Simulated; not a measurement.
# Ge6Lu6Ir4, PBE: a self-consistent calculation at fixed positions

Program: an electronic-structure code (development build), plane waves with its own PAW datasets. The cell is strained, with displaced atoms. It was generated, and needn't be a real material.

## Input

Lengths are in Å, energies in eV and positions fractional. Keys for the starting density, mixing and convergence are left out.

```yaml
crystal:
  lattice:
    - [4.367614, 0.00803, -0.005123]
    - [2.174213, -5.136295, -0.03348]
    - [0.016805, -0.084881, -14.169682]
  atoms:
    - { symbol: Ge, position: [0.85208, 0.306994, 0.751432] }
    - { symbol: Ge, position: [0.14943, 0.705579, 0.251023] }
    - { symbol: Lu, position: [0.412267, 0.170006, 0.891089] }
    - { symbol: Lu, position: [0.592843, 0.82401, 0.386353] }
    - { symbol: Lu, position: [0.572516, 0.828858, 0.108048] }
    - { symbol: Lu, position: [0.416244, 0.161334, 0.605994] }
    - { symbol: Ir, position: [0.695083, 0.600762, 0.896504] }
    - { symbol: Ir, position: [0.295158, 0.400181, 0.397381] }
    - { symbol: Ir, position: [0.297122, 0.41426, 0.108865] }
    - { symbol: Ir, position: [0.708733, 0.607696, 0.601958] }
    - { symbol: Ge, position: [0.123911, 0.75694, 0.96293] }
    - { symbol: Ge, position: [0.889911, 0.240496, 0.465586] }
    - { symbol: Ge, position: [0.886449, 0.239299, 0.035291] }
    - { symbol: Ge, position: [0.124976, 0.75101, 0.536832] }
    - { symbol: Lu, position: [0.141224, 0.713413, 0.751779] }
    - { symbol: Lu, position: [0.854362, 0.279889, 0.252638] }
kpoints:
  mp_grid: { grid: [5, 4, 2], shift: [0.5, 0.5, 0.5] }
magnetization:
  spin_polarized: false
scf:
  occupations: { method: fermi_dirac }
  lower_state_search: "off"
hamiltonian:
  pseudopotentials: { kind: paw }
  xc: pbe
basis:
  ecutwfc: 420
```

## Result

- Free energy: -161919.6725 eV per cell, -10119.9795 eV per atom (its zero depends on the PAW datasets)
- Energy extrapolated to zero smearing: -161919.5601 eV per cell
- Valence electrons: 302
- k-points at the start of the run: 20
- Spin: not polarised

Electrons near each atom are the smooth valence density's integral over a sphere (radii in Å: Ge 1.40, Lu 1.40, Ir 1.40). The spheres may overlap, only waves up to 11 Å⁻¹ are summed, and the values aren't ionic charges.

| Atom | Electrons |
|---|---|
| Ge 1 | 13.16 |
| Ge 2 | 13.21 |
| Lu 3 | 22.89 |
| Lu 4 | 22.88 |
| Lu 5 | 22.88 |
| Lu 6 | 22.90 |
| Ir 7 | 16.12 |
| Ir 8 | 16.09 |
| Ir 9 | 16.07 |
| Ir 10 | 16.11 |
| Ge 11 | 13.20 |
| Ge 12 | 13.20 |
| Ge 13 | 13.12 |
| Ge 14 | 13.24 |
| Lu 15 | 22.87 |
| Lu 16 | 22.88 |

Long-wave Fourier components of the smooth valence density, as its integral over the cell times exp(-iG·r), in electrons:

| h k l | d, Å | Re | Im |
|---|---|---|---|
| 0 0 1 | 14.169 | -0.34 | -0.94 |
| 0 0 2 | 7.084 | 8.65 | 1.85 |
| 0 1 0 | 5.140 | -18.7 | 2.86 |
| 0 1 1 | 4.851 | -2.19 | 0.82 |
| 0 1 -1 | 4.813 | 1.73 | 1.00 |
| 0 0 3 | 4.723 | -0.87 | 2.64 |
| 0 1 2 | 4.184 | 15.8 | -1.75 |
| 0 1 -2 | 4.137 | 12.8 | 0.30 |
| 1 0 0 | 4.025 | -12.3 | -1.83 |
| 1 1 0 | 4.014 | -14.2 | -2.18 |
| 1 0 -1 | 3.875 | -17.7 | -2.84 |
| 1 0 1 | 3.869 | 13.9 | -0.61 |
| 1 1 1 | 3.869 | -12.4 | -3.88 |
| 1 1 -1 | 3.855 | 19.3 | 1.30 |

This state isn't known to be the ground state.
